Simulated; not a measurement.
# HfTb3, PBE +U: a self-consistent calculation at fixed positions

Program: an electronic-structure code (development build), plane waves with its own PAW datasets. The cell is a known structure type with other elements put in, at an estimated volume. It was generated, and needn't be a real material.

## Input

Lengths are in Å, energies in eV and positions fractional. Keys for the starting density, mixing and convergence are left out.

```yaml
crystal:
  lattice:
    - [4.76974852, 0.0, 0.0]
    - [0.0, 4.76974852, 0.0]
    - [0.0, 0.0, 4.76974852]
  atoms:
    - { symbol: Hf, position: [0.0, 0.0, 0.0], spin: 0.0 }
    - { symbol: Tb, position: [0.0, 0.5, 0.5], spin: 6.0 }
    - { symbol: Tb, position: [0.5, 0.0, 0.5], spin: -6.0 }
    - { symbol: Tb, position: [0.5, 0.5, 0.0], spin: 6.0 }
kpoints:
  mp_grid: { grid: [4, 4, 4], shift: [0.0, 0.0, 0.0] }
magnetization:
  spin_polarized: true
scf:
  occupations: { method: gaussian, width: 0.0138 }
hamiltonian:
  pseudopotentials: { kind: paw }
  xc: pbe
  hubbard:
    projectors: all-electron-ortho-atomic
    sites: [{ species: Tb, l: f, u: 2.93, j: 0.43 }]
basis:
  ecutwfc: 420
```

## Result

- Free energy: -45551.1347 eV per cell, -11387.7837 eV per atom (its zero depends on the PAW datasets)
- Energy extrapolated to zero smearing: -45551.1346 eV per cell
- Valence electrons: 83
- k-points at the start of the run: 36 (the crystal's symmetry wasn't imposed)
- Spin: collinear
- Total spin moment of the cell: about 5.9 μB

Electrons near each atom are the smooth valence density's integral over a sphere (radii in Å: Hf 1.40, Tb 1.40). The spheres may overlap, only waves up to 11 Å⁻¹ are summed, and the values aren't ionic charges. The spin moments are the program's own, from other spheres that don't overlap.

| Atom | Electrons | Spin moment, μB |
|---|---|---|
| Hf 1 | 23.87 | -0.09 |
| Tb 2 | 16.85 | 6.11 |
| Tb 3 | 16.85 | -6.20 |
| Tb 4 | 16.85 | 6.11 |

Long-wave Fourier components of the smooth valence density, as its integral over the cell times exp(-iG·r), in electrons:

| h k l | d, Å | Re | Im |
|---|---|---|---|
| 0 0 1 | 4.770 | 6.62 | 0.00 |
| 0 1 0 | 4.770 | 6.63 | 0.00 |
| 1 0 0 | 4.770 | 6.62 | 0.00 |
| 0 1 1 | 3.373 | 6.10 | 0.00 |
| 0 1 -1 | 3.373 | 6.10 | 0.00 |
| 1 0 1 | 3.373 | 6.11 | 0.00 |
| 1 0 -1 | 3.373 | 6.10 | 0.00 |
| 1 1 0 | 3.373 | 6.10 | 0.00 |
| 1 -1 0 | 3.373 | 6.10 | 0.00 |
| 1 1 1 | 2.754 | 48.3 | 0.00 |
| 1 1 -1 | 2.754 | 48.3 | 0.00 |
| 1 -1 1 | 2.754 | 48.3 | 0.00 |
| 1 -1 -1 | 2.754 | 48.3 | 0.00 |
| 0 0 2 | 2.385 | 42.6 | 0.00 |

This state isn't known to be the ground state. An open f shell has many self-consistent states, and a run often ends in a higher one.
